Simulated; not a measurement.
# NaSn2As2, PBE: a self-consistent calculation at fixed positions

Program: an electronic-structure code (development build), plane waves with its own PAW datasets. The cell is strained, with displaced atoms. It was generated, and needn't be a real material.

## Input

Lengths are in Å, energies in eV and positions fractional. Keys for the starting density, mixing and convergence are left out.

```yaml
crystal:
  lattice:
    - [3.888974, -0.02051, 0.059762]
    - [-1.962249, 3.491501, -0.016406]
    - [-1.813257, 1.206376, 9.180426]
  atoms:
    - { symbol: Na, position: [0.012754, 0.979969, 0.022015] }
    - { symbol: Sn, position: [0.208499, 0.768052, 0.621077] }
    - { symbol: Sn, position: [0.809779, 0.190971, 0.393558] }
    - { symbol: As, position: [0.43348, 0.651977, 0.21917] }
    - { symbol: As, position: [0.54893, 0.389777, 0.765714] }
kpoints:
  mp_grid: { grid: [5, 5, 2], shift: [0.0, 0.5, 0.5] }
magnetization:
  spin_polarized: false
scf:
  occupations: { method: fermi_dirac }
  lower_state_search: "off"
hamiltonian:
  pseudopotentials: { kind: paw }
  xc: pbe
basis:
  ecutwfc: 420
```

## Result

- Free energy: -23247.8998 eV per cell, -4649.5800 eV per atom (its zero depends on the PAW datasets)
- Energy extrapolated to zero smearing: -23247.8774 eV per cell
- Valence electrons: 67
- k-points at the start of the run: 25
- Spin: not polarised

Electrons near each atom are the smooth valence density's integral over a sphere (radii in Å: Na 1.40, Sn 1.40, As 1.40). The spheres may overlap, only waves up to 11 Å⁻¹ are summed, and the values aren't ionic charges.

| Atom | Electrons |
|---|---|
| Na 1 | 8.28 |
| Sn 2 | 12.34 |
| Sn 3 | 12.21 |
| As 4 | 14.01 |
| As 5 | 14.10 |

Long-wave Fourier components of the smooth valence density, as the integral over the cell of the density times exp(-iG·r), in electrons:

| h k l | d, Å | Re | Im |
|---|---|---|---|
| 0 0 1 | 9.202 | -7.02 | -0.09 |
| 0 0 2 | 4.601 | -13.4 | -4.65 |
| 0 1 0 | 3.450 | -3.54 | 3.41 |
| 0 1 1 | 3.382 | 5.95 | -2.45 |
| 1 -1 -1 | 3.374 | -6.44 | -3.79 |
| 1 0 0 | 3.366 | -7.74 | -2.01 |
| 1 -1 0 | 3.328 | -0.04 | 2.78 |
| 1 0 -1 | 3.260 | -3.57 | 0.62 |
| 0 1 -1 | 3.098 | -2.75 | 6.11 |
| 1 0 1 | 3.072 | 2.95 | -3.14 |
| 0 0 3 | 3.067 | 6.36 | -5.15 |
| 1 -1 -2 | 3.030 | 0.60 | -1.31 |
| 0 1 2 | 2.955 | 39.6 | -1.04 |
| 1 -1 1 | 2.931 | 40.3 | -1.37 |

This state isn't known to be the ground state.
